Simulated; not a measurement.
# Ag4Br3ClN4H12, r2SCAN: a self-consistent calculation at fixed positions

Program: an electronic-structure code (development build), plane waves with its own PAW datasets. The cell is a crystal's, with a point defect. It was generated, and needn't be a real material.

## Input

Lengths are in Å, energies in eV and positions fractional. Keys for the starting density, mixing and convergence are left out.

```yaml
crystal:
  lattice:
    - [8.368246, -0.066281, 0.065557]
    - [-0.046417, 6.07965, -0.00511]
    - [-0.833895, 0.001191, 6.706774]
  atoms:
    - { symbol: Ag, position: [0.318434, 0.256872, 0.027346] }
    - { symbol: Ag, position: [0.827833, 0.247273, 0.027001] }
    - { symbol: Ag, position: [0.163363, 0.740212, 0.959834] }
    - { symbol: Ag, position: [0.658286, 0.749574, 0.963479] }
    - { symbol: Br, position: [0.015608, 0.264032, 0.769414] }
    - { symbol: Br, position: [0.525856, 0.266584, 0.763385] }
    - { symbol: Cl, position: [0.470651, 0.741008, 0.210686] }
    - { symbol: Br, position: [0.988361, 0.754069, 0.227472] }
    - { symbol: "N", position: [0.220017, 0.253475, 0.320284] }
    - { symbol: "N", position: [0.739744, 0.25999, 0.317736] }
    - { symbol: "N", position: [0.273207, 0.740506, 0.668895] }
    - { symbol: "N", position: [0.75973, 0.758521, 0.680099] }
    - { symbol: H, position: [0.317742, 0.228015, 0.430785] }
    - { symbol: H, position: [0.81776, 0.249316, 0.438209] }
    - { symbol: H, position: [0.191836, 0.73536, 0.58473] }
    - { symbol: H, position: [0.686111, 0.753652, 0.560239] }
    - { symbol: H, position: [0.168853, 0.385492, 0.319462] }
    - { symbol: H, position: [0.668145, 0.38231, 0.29871] }
    - { symbol: H, position: [0.33652, 0.905254, 0.68588] }
    - { symbol: H, position: [0.835113, 0.89168, 0.688516] }
    - { symbol: H, position: [0.339437, 0.615129, 0.683932] }
    - { symbol: H, position: [0.834428, 0.61628, 0.685389] }
    - { symbol: H, position: [0.179559, 0.108507, 0.324969] }
    - { symbol: H, position: [0.666233, 0.112072, 0.306183] }
kpoints:
  mp_grid: { grid: [2, 3, 3], shift: [0.0, 0.5, 0.5] }
magnetization:
  spin_polarized: false
scf:
  occupations: { method: fermi_dirac }
  lower_state_search: "off"
hamiltonian:
  pseudopotentials: { kind: paw }
  xc: r2scan
basis:
  ecutwfc: 500
```

## Result

- Free energy: -41615.9463 eV per cell, -1733.9978 eV per atom (its zero depends on the PAW datasets)
- Energy extrapolated to zero smearing: -41615.9463 eV per cell
- Valence electrons: 136
- k-points at the start of the run: 10
- Spin: not polarised

Electrons near each atom are the smooth valence density's integral over a sphere (radii in Å: Ag 1.40, Br 1.40, Cl 1.28, N 1.02, H 0.66). The spheres may overlap, only waves up to 11 Å⁻¹ are summed, and the values aren't ionic charges.

| Atom | Electrons |
|---|---|
| Ag 1 | 17.96 |
| Ag 2 | 18.05 |
| Ag 3 | 18.01 |
| Ag 4 | 18.01 |
| Br 5 | 6.14 |
| Br 6 | 6.09 |
| Cl 7 | 6.21 |
| Br 8 | 6.14 |
| N 9 | 5.63 |
| N 10 | 5.53 |
| N 11 | 5.64 |
| N 12 | 5.50 |
| H 13 | 0.89 |
| H 14 | 1.01 |
| H 15 | 1.38 |
| H 16 | 1.07 |
| H 17 | 1.16 |
| H 18 | 1.06 |
| H 19 | 0.77 |
| H 20 | 0.96 |
| H 21 | 1.09 |
| H 22 | 0.86 |
| H 23 | 1.11 |
| H 24 | 0.85 |

Long-wave Fourier components of the smooth valence density, as its integral over the cell times exp(-iG·r), in electrons:

| h k l | d, Å | Re | Im |
|---|---|---|---|
| 1 0 0 | 8.312 | 0.50 | -1.03 |
| 0 0 1 | 6.713 | 57.5 | 2.17 |
| 0 1 0 | 6.079 | -3.06 | 0.26 |
| 1 0 -1 | 5.545 | 0.67 | 0.28 |
| 1 0 1 | 4.950 | -0.74 | -0.91 |
| 1 -1 0 | 4.944 | -0.40 | 4.53 |
| 1 1 0 | 4.871 | 1.18 | -0.60 |
| 0 1 -1 | 4.510 | 12.1 | 0.86 |
| 0 1 1 | 4.503 | -15.0 | -0.41 |
| 2 0 0 | 4.156 | -34.7 | -3.22 |
| 1 -1 -1 | 4.116 | 0.18 | 3.31 |
| 1 1 -1 | 4.078 | 1.16 | 0.41 |
| 1 -1 1 | 3.858 | 0.26 | 2.43 |
| 1 1 1 | 3.819 | -1.35 | -0.46 |

This state isn't known to be the ground state.
